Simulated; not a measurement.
# Ni2C4O8, r2SCAN: a self-consistent calculation at fixed positions

Program: an electronic-structure code (development build), plane waves with its own PAW datasets. The cell is a known structure type with other elements put in, then strained and with its atoms displaced. It was generated, and needn't be a real material.

## Input

Lengths are in Å, energies in eV and positions fractional. Keys for the starting density, mixing and convergence are left out.

```yaml
crystal:
  lattice:
    - [-0.001994, 3.966362, 3.894018]
    - [4.006046, -0.019412, 3.911436]
    - [3.992852, 3.970587, -0.006218]
  atoms:
    - { symbol: Ni, position: [0.997385, 0.011664, 0.978355] }
    - { symbol: Ni, position: [0.245652, 0.262621, 0.224238] }
    - { symbol: C, position: [0.640647, 0.595025, 0.60899] }
    - { symbol: C, position: [0.14077, 0.615371, 0.638678] }
    - { symbol: C, position: [0.614253, 0.617831, 0.12978] }
    - { symbol: C, position: [0.628266, 0.13794, 0.632255] }
    - { symbol: O, position: [0.38319, 0.404424, 0.380552] }
    - { symbol: O, position: [0.409856, 0.85819, 0.849534] }
    - { symbol: O, position: [0.382884, 0.388117, 0.825333] }
    - { symbol: O, position: [0.901225, 0.385172, 0.84697] }
    - { symbol: O, position: [0.814673, 0.393841, 0.391622] }
    - { symbol: O, position: [0.852794, 0.835227, 0.894264] }
    - { symbol: O, position: [0.365675, 0.860076, 0.399358] }
    - { symbol: O, position: [0.8829, 0.871982, 0.39026] }
kpoints:
  mp_grid: { grid: [4, 4, 4], shift: [0.5, 0.0, 0.5] }
magnetization:
  spin_polarized: false
scf:
  occupations: { method: cold, width: 0.0135 }
hamiltonian:
  pseudopotentials: { kind: paw }
  xc: r2scan
basis:
  ecutwfc: 500
```

## Result

- Free energy: -17209.5906 eV per cell, -1229.2565 eV per atom (its zero depends on the PAW datasets)
- Energy extrapolated to zero smearing: -17209.5906 eV per cell
- Valence electrons: 100
- k-points at the start of the run: 32
- Spin: not polarised

Electrons near each atom are the smooth valence density's integral over a sphere (radii in Å: Ni 1.38, C 1.06, O 0.95). The spheres may overlap, only waves up to 11 Å⁻¹ are summed, and the values aren't ionic charges.

| Atom | Electrons |
|---|---|
| Ni 1 | 18.67 |
| Ni 2 | 18.16 |
| C 3 | 3.23 |
| C 4 | 3.27 |
| C 5 | 3.21 |
| C 6 | 3.21 |
| O 7 | 5.56 |
| O 8 | 5.51 |
| O 9 | 5.67 |
| O 10 | 5.60 |
| O 11 | 5.65 |
| O 12 | 5.56 |
| O 13 | 5.54 |
| O 14 | 5.49 |

Long-wave Fourier components of the smooth valence density, as the integral over the cell of the density times exp(-iG·r), in electrons:

| h k l | d, Å | Re | Im |
|---|---|---|---|
| 0 1 0 | 4.593 | 6.27 | -9.97 |
| 0 0 1 | 4.573 | 10.3 | -6.15 |
| 1 0 0 | 4.566 | 9.56 | -9.58 |
| 1 1 1 | 4.563 | 5.56 | 9.57 |
| 0 1 1 | 4.000 | 2.10 | -0.56 |
| 1 0 1 | 3.978 | 2.56 | -0.24 |
| 1 1 0 | 3.906 | 1.18 | -0.26 |
| 1 -1 0 | 2.826 | 26.8 | 2.15 |
| 1 1 2 | 2.816 | 26.1 | 5.59 |
| 1 2 1 | 2.799 | 27.1 | 0.94 |
| 0 1 -1 | 2.795 | 25.7 | -3.86 |
| 1 0 -1 | 2.791 | 26.5 | -2.39 |
| 2 1 1 | 2.779 | 26.9 | 0.69 |
| 0 2 1 | 2.412 | 9.41 | 9.76 |

This state isn't known to be the ground state. Spin polarisation was switched off, and a magnetic state may lie much lower.
